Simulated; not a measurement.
# Rb2O6N2, a composed functional: a self-consistent calculation at fixed positions

Program: an electronic-structure code (development build), plane waves with its own PAW datasets. The cell is a crystal's, with a point defect. It was generated, and needn't be a real material.

## Input

Lengths are in Å, energies in eV and positions fractional. Keys for the starting density, mixing and convergence are left out.

```yaml
crystal:
  lattice:
    - [5.551726, 0.02616, 0.017739]
    - [0.023917, 5.108789, -0.061639]
    - [0.015019, -0.057083, 4.618303]
  atoms:
    - { symbol: Rb, position: [0.999579, 0.500309, 0.601609] }
    - { symbol: Rb, position: [0.502341, 0.997862, 0.39966] }
    - { symbol: O, position: [0.003989, 0.997756, 0.261351] }
    - { symbol: O, position: [0.495949, 0.498989, 0.739134] }
    - { symbol: "N", position: [0.190562, 0.003027, 0.871243] }
    - { symbol: O, position: [0.812487, 0.999431, 0.866734] }
    - { symbol: O, position: [0.689301, 0.495253, 0.133118] }
    - { symbol: O, position: [0.307266, 0.501111, 0.131722] }
    - { symbol: O, position: [0.999294, 0.998805, 0.004771] }
    - { symbol: "N", position: [0.497811, 0.501992, 0.998177] }
kpoints:
  mp_grid: { grid: [3, 4, 4], shift: [0.5, 0.0, 0.0] }
magnetization:
  spin_polarized: false
scf:
  occupations: { method: fermi_dirac }
  lower_state_search: "off"
hamiltonian:
  pseudopotentials: { kind: paw }
  xc: { exchange: r2scan, correlation: pbesol }
basis:
  ecutwfc: 500
```

## Result

- Free energy: -10745.4573 eV per cell, -1074.5457 eV per atom (its zero depends on the PAW datasets)
- Energy extrapolated to zero smearing: -10745.4571 eV per cell
- Valence electrons: 64
- k-points at the start of the run: 26
- Spin: not polarised

Electrons near each atom are the smooth valence density's integral over a sphere (radii in Å: Rb 1.40, O 0.95, N 1.02). The spheres may overlap, only waves up to 11 Å⁻¹ are summed, and the values aren't ionic charges.

| Atom | Electrons |
|---|---|
| Rb 1 | 7.52 |
| Rb 2 | 7.52 |
| O 3 | 6.26 |
| O 4 | 6.17 |
| N 5 | 5.50 |
| O 6 | 6.15 |
| O 7 | 6.08 |
| O 8 | 6.11 |
| O 9 | 7.13 |
| N 10 | 7.16 |

Long-wave Fourier components of the smooth valence density, as the integral over the cell of the density times exp(-iG·r), in electrons:

| h k l | d, Å | Re | Im |
|---|---|---|---|
| 1 0 0 | 5.551 | 0.71 | 0.65 |
| 0 1 0 | 5.107 | -0.03 | 0.05 |
| 0 0 1 | 4.617 | 11.5 | -0.88 |
| 1 1 0 | 3.777 | 14.2 | 1.10 |
| 1 -1 0 | 3.741 | 14.0 | 0.98 |
| 1 0 1 | 3.562 | 0.04 | 1.62 |
| 1 0 -1 | 3.538 | 1.50 | -0.74 |
| 0 1 -1 | 3.468 | 0.18 | 2.10 |
| 0 1 1 | 3.384 | 0.37 | -2.21 |
| 1 1 -1 | 2.943 | 17.4 | 1.10 |
| 1 -1 1 | 2.939 | 15.5 | 0.45 |
| 1 1 1 | 2.904 | 15.5 | 0.20 |
| 1 -1 -1 | 2.875 | 17.0 | 0.68 |
| 2 0 0 | 2.776 | 10.4 | 0.71 |

This state isn't known to be the ground state.
